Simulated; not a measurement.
# H3CaNi, a composed functional: a self-consistent calculation at fixed positions

Program: an electronic-structure code (development build), plane waves with its own PAW datasets. The cell is strained, with displaced atoms. It was generated, and needn't be a real material.

## Input

Lengths are in Å, energies in eV and positions fractional. Keys for the starting density, mixing and convergence are left out.

```yaml
crystal:
  lattice:
    - [3.560981, 0.011292, -0.010042]
    - [0.011292, 3.574376, -0.080738]
    - [-0.010042, -0.080738, 3.654201]
  atoms:
    - { symbol: H, position: [0.523565, 0.999208, 0.972338] }
    - { symbol: H, position: [0.002645, 0.466786, 0.005653] }
    - { symbol: H, position: [0.994073, 0.993849, 0.503341] }
    - { symbol: Ca, position: [0.505076, 0.49391, 0.527649] }
    - { symbol: Ni, position: [0.009234, 0.024524, 0.011254] }
kpoints:
  mp_grid: { grid: [5, 5, 5], shift: [0.0, 0.5, 0.0] }
magnetization:
  spin_polarized: false
scf:
  occupations: { method: fermi_dirac, width: 0.0153 }
  lower_state_search: "off"
hamiltonian:
  pseudopotentials: { kind: paw }
  xc:
    exchange: { pbe: { weight: 1.0, kappa: 0.522, mu: 0.1682 } }
    correlation: pbesol
basis:
  ecutwfc: 420
```

## Result

- Free energy: -7674.3372 eV per cell, -1534.8674 eV per atom (its zero depends on the PAW datasets)
- Energy extrapolated to zero smearing: -7674.3370 eV per cell
- Valence electrons: 31
- k-points at the start of the run: 63
- Spin: not polarised

Electrons near each atom are the smooth valence density's integral over a sphere (radii in Å: H 0.66, Ca 1.40, Ni 1.38). The spheres may overlap, only waves up to 11 Å⁻¹ are summed, and the values aren't ionic charges.

| Atom | Electrons |
|---|---|
| H 1 | 0.66 |
| H 2 | 0.68 |
| H 3 | 0.65 |
| Ca 4 | 8.54 |
| Ni 5 | 17.90 |

Long-wave Fourier components of the smooth valence density, as its integral over the cell times exp(-iG·r), in electrons:

| h k l | d, Å | Re | Im |
|---|---|---|---|
| 0 0 1 | 3.651 | 9.13 | 0.21 |
| 0 1 0 | 3.572 | 8.88 | -2.66 |
| 1 0 0 | 3.561 | 9.04 | -0.52 |
| 0 1 -1 | 2.612 | 16.8 | -0.32 |
| 1 0 -1 | 2.556 | 16.7 | 1.02 |
| 1 0 1 | 2.542 | 16.4 | -2.64 |
| 1 1 0 | 2.530 | 16.3 | -2.59 |
| 1 -1 0 | 2.514 | 16.5 | 1.10 |
| 0 1 1 | 2.498 | 16.1 | -3.41 |
| 1 1 -1 | 2.115 | 5.61 | -2.26 |
| 1 -1 1 | 2.098 | 5.75 | 1.35 |
| 1 1 1 | 2.046 | 5.22 | -2.48 |
| 1 -1 -1 | 2.045 | 5.49 | 1.63 |
| 0 0 2 | 1.826 | 13.5 | -2.31 |

This state isn't known to be the ground state.
